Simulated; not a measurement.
# Mn2Sb2, r2SCAN: a self-consistent calculation at fixed positions

Program: an electronic-structure code (development build), plane waves with its own PAW datasets. The cell is a known structure type with other elements put in, at an estimated volume. It was generated, and needn't be a real material.

## Input

Lengths are in Å, energies in eV and positions fractional. Keys for the starting density, mixing and convergence are left out.

```yaml
crystal:
  lattice:
    - [2.8202139, 2.8202139, 0.0]
    - [-2.8202139, 2.8202139, 0.0]
    - [0.0, 0.0, 5.64042781]
  atoms:
    - { symbol: Mn, position: [0.0, 0.0, 0.0], spin: 4.0 }
    - { symbol: Mn, position: [0.5, 0.5, 0.5], spin: 4.0 }
    - { symbol: Sb, position: [0.0, 0.0, 0.5] }
    - { symbol: Sb, position: [0.5, 0.5, 0.0] }
kpoints:
  mp_grid: { grid: [5, 5, 3], shift: [0.0, 0.0, 0.5] }
magnetization:
  spin_polarized: true
scf:
  occupations: { method: fermi_dirac }
hamiltonian:
  pseudopotentials: { kind: paw }
  xc: r2scan
basis:
  ecutwfc: 500
```

## Result

- Free energy: -20806.9080 eV per cell, -5201.7270 eV per atom (its zero depends on the PAW datasets)
- Energy extrapolated to zero smearing: -20806.8911 eV per cell
- Valence electrons: 60
- k-points at the start of the run: 12
- Spin: collinear
- Total spin moment of the cell: about 8.1 μB

Electrons near each atom are the smooth valence density's integral over a sphere (radii in Å: Mn 1.40, Sb 1.40). The spheres may overlap, only waves up to 11 Å⁻¹ are summed, and the values aren't ionic charges. The spin moments are the program's own, from other spheres that don't overlap.

| Atom | Electrons | Spin moment, μB |
|---|---|---|
| Mn 1 | 14.02 | 4.16 |
| Mn 2 | 14.02 | 4.16 |
| Sb 3 | 13.21 | -0.18 |
| Sb 4 | 13.21 | -0.18 |

Long-wave Fourier components of the smooth valence density, as its integral over the cell times exp(-iG·r), in electrons:

| h k l | d, Å | Re | Im |
|---|---|---|---|
| 0 1 1 | 3.256 | 2.62 | 0.00 |
| 0 1 -1 | 3.256 | 2.62 | 0.00 |
| 1 0 1 | 3.256 | 2.62 | 0.00 |
| 1 0 -1 | 3.256 | 2.62 | 0.00 |
| 0 0 2 | 2.820 | 36.6 | 0.00 |
| 1 1 0 | 2.820 | 36.6 | 0.00 |
| 1 -1 0 | 2.820 | 36.6 | 0.00 |
| 1 1 2 | 1.994 | 26.6 | 0.00 |
| 1 1 -2 | 1.994 | 26.6 | 0.00 |
| 1 -1 2 | 1.994 | 26.6 | 0.00 |
| 1 -1 -2 | 1.994 | 26.6 | 0.00 |
| 0 2 0 | 1.994 | 26.6 | 0.00 |
| 2 0 0 | 1.994 | 26.6 | 0.00 |
| 0 1 3 | 1.701 | 3.20 | 0.00 |

This state isn't known to be the ground state.
